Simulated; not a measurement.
# Cl4Bi2Ag2S2, r2SCAN: a self-consistent calculation at fixed positions

Program: an electronic-structure code (development build), plane waves with its own PAW datasets. The cell matches entry 1509234 of the Crystallography Open Database, at 1.045 times its volume per atom.

## Input

Lengths are in Å, energies in eV and positions fractional. Keys for the starting density, mixing and convergence are left out.

```yaml
crystal:
  lattice:
    - [2.01457303, 6.95639019, 0.0]
    - [2.01457303, -6.95639019, 0.0]
    - [0.0, 0.0, -8.95320698]
  atoms:
    - { symbol: Cl, position: [0.34378, 0.65622, 0.43785] }
    - { symbol: Cl, position: [0.65622, 0.34378, 0.93785] }
    - { symbol: Cl, position: [0.65622, 0.34378, 0.56215] }
    - { symbol: Cl, position: [0.34378, 0.65622, 0.06215] }
    - { symbol: Bi, position: [0.29152, 0.70848, 0.75] }
    - { symbol: Bi, position: [0.70848, 0.29152, 0.25] }
    - { symbol: Ag, position: [0.0, 0.0, 0.5] }
    - { symbol: Ag, position: [0.0, 0.0, 0.0] }
    - { symbol: S, position: [0.91903, 0.08097, 0.75] }
    - { symbol: S, position: [0.08097, 0.91903, 0.25] }
kpoints:
  mp_grid: { grid: [5, 5, 2], shift: [0.5, 0.5, 0.5] }
magnetization:
  spin_polarized: false
scf:
  occupations: { method: fermi_dirac }
  lower_state_search: "off"
hamiltonian:
  pseudopotentials: { kind: paw }
  xc: r2scan
basis:
  ecutwfc: 500
```

## Result

- Free energy: -46183.2550 eV per cell, -4618.3255 eV per atom (its zero depends on the PAW datasets)
- Energy extrapolated to zero smearing: -46183.2549 eV per cell
- Valence electrons: 108
- k-points at the start of the run: 9
- Spin: not polarised

Electrons near each atom are the smooth valence density's integral over a sphere (radii in Å: Cl 1.28, Bi 1.40, Ag 1.40, S 1.32). The spheres may overlap, only waves up to 11 Å⁻¹ are summed, and the values aren't ionic charges.

| Atom | Electrons |
|---|---|
| Cl 1 | 6.18 |
| Cl 2 | 6.18 |
| Cl 3 | 6.18 |
| Cl 4 | 6.18 |
| Bi 5 | 12.51 |
| Bi 6 | 12.51 |
| Ag 7 | 17.94 |
| Ag 8 | 17.94 |
| S 9 | 5.34 |
| S 10 | 5.34 |

Long-wave Fourier components of the smooth valence density, as its integral over the cell times exp(-iG·r), in electrons:

| h k l | d, Å | Re | Im |
|---|---|---|---|
| 1 -1 0 | 6.956 | 8.57 | 0.00 |
| 1 -1 1 | 5.493 | -11.7 | 0.00 |
| 1 -1 -1 | 5.493 | 11.7 | 0.00 |
| 0 0 2 | 4.477 | 16.3 | 0.00 |
| 0 1 0 | 3.870 | 20.4 | 0.00 |
| 1 0 0 | 3.870 | 20.4 | 0.00 |
| 1 -1 2 | 3.764 | 36.7 | 0.00 |
| 1 -1 -2 | 3.764 | 36.7 | 0.00 |
| 0 1 1 | 3.552 | -8.82 | 0.00 |
| 0 1 -1 | 3.552 | 8.82 | 0.00 |
| 1 0 1 | 3.552 | 8.82 | 0.00 |
| 1 0 -1 | 3.552 | -8.82 | 0.00 |
| 2 -2 0 | 3.478 | 21.9 | 0.00 |
| 2 -2 1 | 3.242 | 5.12 | 0.00 |

This state isn't known to be the ground state.
